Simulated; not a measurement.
# As2ZnMoO6, LC-ωPBE: a self-consistent calculation at fixed positions

Program: an electronic-structure code (development build), plane waves with its own PAW datasets. The cell is a known structure type with other elements put in, then strained and with its atoms displaced. It was generated, and needn't be a real material.

## Input

Lengths are in Å, energies in eV and positions fractional. Keys for the starting density, mixing and convergence are left out.

```yaml
crystal:
  lattice:
    - [-0.034867, 5.27361, -0.016464]
    - [5.233232, -0.034867, -0.041249]
    - [2.628665, 2.63114, -3.765191]
  atoms:
    - { symbol: As, position: [0.689357, 0.284985, 0.530957] }
    - { symbol: As, position: [0.237274, 0.747322, 0.50496] }
    - { symbol: Zn, position: [0.018678, 0.021392, 0.965955] }
    - { symbol: Mo, position: [0.495834, 0.454417, 0.042049] }
    - { symbol: O, position: [0.244038, 0.248218, 0.49775] }
    - { symbol: O, position: [0.758773, 0.803765, 0.438222] }
    - { symbol: O, position: [0.278382, 0.244385, 0.975696] }
    - { symbol: O, position: [0.248653, 0.723818, 0.93744] }
    - { symbol: O, position: [0.710427, 0.751903, 0.014429] }
    - { symbol: O, position: [0.798031, 0.307015, 0.946515] }
kpoints:
  mp_grid: { grid: [3, 3, 3], shift: [0, 0, 0] }
magnetization:
  spin_polarized: false
scf:
  occupations: { method: methfessel_paxton, width: 0.2246 }
hamiltonian:
  pseudopotentials: { kind: paw }
  xc: lc_wpbe
basis:
  ecutwfc: 420
```

## Result

The hybrid ran on the mesh above. Its free energy and density were then corrected to a 4×4×5 mesh, by adding the change that a PBE run showed between the two meshes.

- Free energy: -21383.3970 eV per cell, -2138.3397 eV per atom (its zero depends on the PAW datasets)
- Valence electrons: 92
- k-points at the start of the run: 14
- Spin: not polarised

Electrons near each atom are the smooth valence density's integral over a sphere (radii in Å: As 1.40, Zn 1.40, Mo 1.40, O 0.95). The spheres may overlap, only waves up to 11 Å⁻¹ are summed, and the values aren't ionic charges.

| Atom | Electrons |
|---|---|
| As 1 | 13.43 |
| As 2 | 13.42 |
| Zn 3 | 13.59 |
| Mo 4 | 14.69 |
| O 5 | 5.98 |
| O 6 | 5.70 |
| O 7 | 5.87 |
| O 8 | 5.73 |
| O 9 | 5.82 |
| O 10 | 5.90 |

Long-wave Fourier components of the smooth valence density, as its integral over the cell times exp(-iG·r), in electrons:

| h k l | d, Å | Re | Im |
|---|---|---|---|
| 1 0 1 | 4.321 | 4.15 | 4.04 |
| 0 1 1 | 4.318 | 3.23 | -1.17 |
| 1 0 0 | 4.295 | -3.71 | -2.50 |
| 0 1 0 | 4.254 | -3.08 | -3.69 |
| 1 -1 0 | 3.739 | 7.48 | -6.85 |
| 0 0 1 | 3.736 | 5.36 | 3.92 |
| 1 1 1 | 3.690 | 5.16 | 0.35 |
| 1 -1 -1 | 2.652 | 21.8 | 9.36 |
| 1 1 2 | 2.646 | 22.3 | -1.04 |
| 2 0 1 | 2.637 | 23.2 | 4.50 |
| 1 -1 1 | 2.634 | 23.4 | -2.47 |
| 0 2 1 | 2.616 | 23.1 | -6.42 |
| 1 1 0 | 2.605 | 22.8 | 1.53 |
| 0 1 2 | 2.263 | -3.83 | 3.30 |

This state isn't known to be the ground state.
